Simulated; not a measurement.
# CsLuS2, r2SCAN: a self-consistent calculation at fixed positions

Program: an electronic-structure code (development build), plane waves with its own PAW datasets. The cell is a known structure type with other elements put in, at an estimated volume. It was generated, and needn't be a real material.

## Input

Lengths are in Å, energies in eV and positions fractional. Keys for the starting density, mixing and convergence are left out.

```yaml
crystal:
  lattice:
    - [2.033878, 3.522778, 0.0]
    - [-2.033878, 3.522778, 0.0]
    - [-2.033878, 1.174256, 7.424199]
  atoms:
    - { symbol: Cs, position: [0.0, 0.0, 0.0] }
    - { symbol: Lu, position: [0.5, 0.0, 0.5] }
    - { symbol: S, position: [0.23407, 0.53186, 0.70221] }
    - { symbol: S, position: [0.76593, 0.46814, 0.29779] }
kpoints:
  mp_grid: { grid: [5, 5, 3], shift: [0.0, 0.5, 0.0] }
magnetization:
  spin_polarized: false
scf:
  occupations: { method: fermi_dirac, width: 0.0207 }
  lower_state_search: "off"
hamiltonian:
  pseudopotentials: { kind: paw }
  xc: r2scan
basis:
  ecutwfc: 500
```

## Result

- Free energy: -22249.1829 eV per cell, -5562.2957 eV per atom (its zero depends on the PAW datasets)
- Energy extrapolated to zero smearing: -22249.1829 eV per cell
- Valence electrons: 46
- k-points at the start of the run: 24
- Spin: not polarised

Electrons near each atom are the smooth valence density's integral over a sphere (radii in Å: Cs 1.40, Lu 1.40, S 1.32). The spheres may overlap, only waves up to 11 Å⁻¹ are summed, and the values aren't ionic charges.

| Atom | Electrons |
|---|---|
| Cs 1 | 6.76 |
| Lu 2 | 22.71 |
| S 3 | 5.42 |
| S 4 | 5.42 |

Long-wave Fourier components of the smooth valence density, as its integral over the cell times exp(-iG·r), in electrons:

| h k l | d, Å | Re | Im |
|---|---|---|---|
| 0 0 1 | 7.424 | -18.9 | 0.00 |
| 0 0 2 | 3.712 | 17.3 | 0.00 |
| 1 1 0 | 3.479 | -13.9 | 0.00 |
| 0 1 1 | 3.479 | -13.9 | 0.00 |
| 1 0 0 | 3.479 | -13.9 | 0.00 |
| 1 1 1 | 3.359 | 15.5 | 0.00 |
| 0 1 0 | 3.359 | 15.5 | 0.00 |
| 1 0 -1 | 3.359 | 15.5 | 0.00 |
| 1 1 -1 | 2.977 | 25.0 | 0.00 |
| 0 1 2 | 2.977 | 25.0 | 0.00 |
| 1 0 1 | 2.977 | 25.0 | 0.00 |
| 0 1 -1 | 2.763 | -11.6 | 0.00 |
| 1 0 -2 | 2.763 | -11.6 | 0.00 |
| 1 1 2 | 2.763 | -11.6 | 0.00 |

This state isn't known to be the ground state.
